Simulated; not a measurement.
# Cs2Y2Cd2Se6, a composed functional: a self-consistent calculation at fixed positions

Program: an electronic-structure code (development build), plane waves with its own PAW datasets. The cell is a slab in vacuum. It was generated, and needn't be a real material.

## Input

Lengths are in Å, energies in eV and positions fractional. Keys for the starting density, mixing and convergence are left out.

```yaml
crystal:
  lattice:
    - [8.257674, 0.0, 0.0]
    - [0.001957, 11.13313, 0.0]
    - [0.0, 0.0, 20.3714083]
  atoms:
    - { symbol: Cs, position: [0.591631, 0.732833, 0.51981122] }
    - { symbol: Cs, position: [0.503384, 0.255247, 0.41725147] }
    - { symbol: "Y", position: [0.116757, 0.984336, 0.5731036] }
    - { symbol: "Y", position: [0.113999, 0.509894, 0.56245283] }
    - { symbol: Cd, position: [0.132322, 0.744961, 0.46096939] }
    - { symbol: Cd, position: [0.969953, 0.241724, 0.47776364] }
    - { symbol: Se, position: [0.253782, 0.962253, 0.43904409] }
    - { symbol: Se, position: [0.812488, 0.453907, 0.48737279] }
    - { symbol: Se, position: [0.837694, 0.041073, 0.49285343] }
    - { symbol: Se, position: [0.264222, 0.543257, 0.4475549] }
    - { symbol: Se, position: [0.019203, 0.737432, 0.58274853] }
    - { symbol: Se, position: [0.214484, 0.245239, 0.55413636] }
kpoints:
  mp_grid: { grid: [2, 2, 1], shift: [0.5, 0.0, 0.0] }
magnetization:
  spin_polarized: false
scf:
  occupations: { method: fermi_dirac }
  lower_state_search: "off"
hamiltonian:
  pseudopotentials: { kind: paw }
  xc: { exchange: { slater: 0.76, b88: 0.24 }, correlation: lda }
efield:
  axis: 3
  dipole_correction: true
  amplitude: 0.279
basis:
  ecutwfc: 420
```

## Result

- Free energy: -67539.8258 eV per cell, -5628.3188 eV per atom (its zero depends on the PAW datasets)
- Energy extrapolated to zero smearing: -67539.8248 eV per cell
- Valence electrons: 176
- k-points at the start of the run: 2
- Spin: not polarised

Electrons near each atom are the smooth valence density's integral over a sphere (radii in Å: Cs 1.40, Y 1.40, Cd 1.40, Se 1.40). The spheres may overlap, only waves up to 11 Å⁻¹ are summed, and the values aren't ionic charges.

| Atom | Electrons |
|---|---|
| Cs 1 | 6.67 |
| Cs 2 | 6.67 |
| Y 3 | 8.71 |
| Y 4 | 8.84 |
| Cd 5 | 18.78 |
| Cd 6 | 18.79 |
| Se 7 | 14.89 |
| Se 8 | 14.91 |
| Se 9 | 14.97 |
| Se 10 | 15.04 |
| Se 11 | 15.09 |
| Se 12 | 15.00 |

Long-wave Fourier components of the smooth valence density, as its integral over the cell times exp(-iG·r), in electrons:

| h k l | d, Å | Re | Im |
|---|---|---|---|
| 0 0 1 | 20.371 | -165 | -2.09 |
| 0 1 0 | 11.133 | -1.29 | 0.91 |
| 0 0 2 | 10.186 | 135 | 5.50 |
| 0 1 1 | 9.769 | -2.07 | 0.16 |
| 0 1 -1 | 9.769 | 5.24 | 0.53 |
| 1 0 0 | 8.258 | 62.2 | -38.6 |
| 1 0 1 | 7.653 | -60.1 | 45.1 |
| 1 0 -1 | 7.653 | -57.4 | 22.6 |
| 0 1 2 | 7.515 | 2.53 | -3.49 |
| 0 1 -2 | 7.515 | -7.16 | -4.01 |
| 0 0 3 | 6.790 | -93.6 | -10.9 |
| 1 1 0 | 6.633 | 19.3 | 2.69 |
| 1 -1 0 | 6.632 | -13.1 | -5.28 |
| 1 0 2 | 6.415 | 52.3 | -38.6 |

This state isn't known to be the ground state.
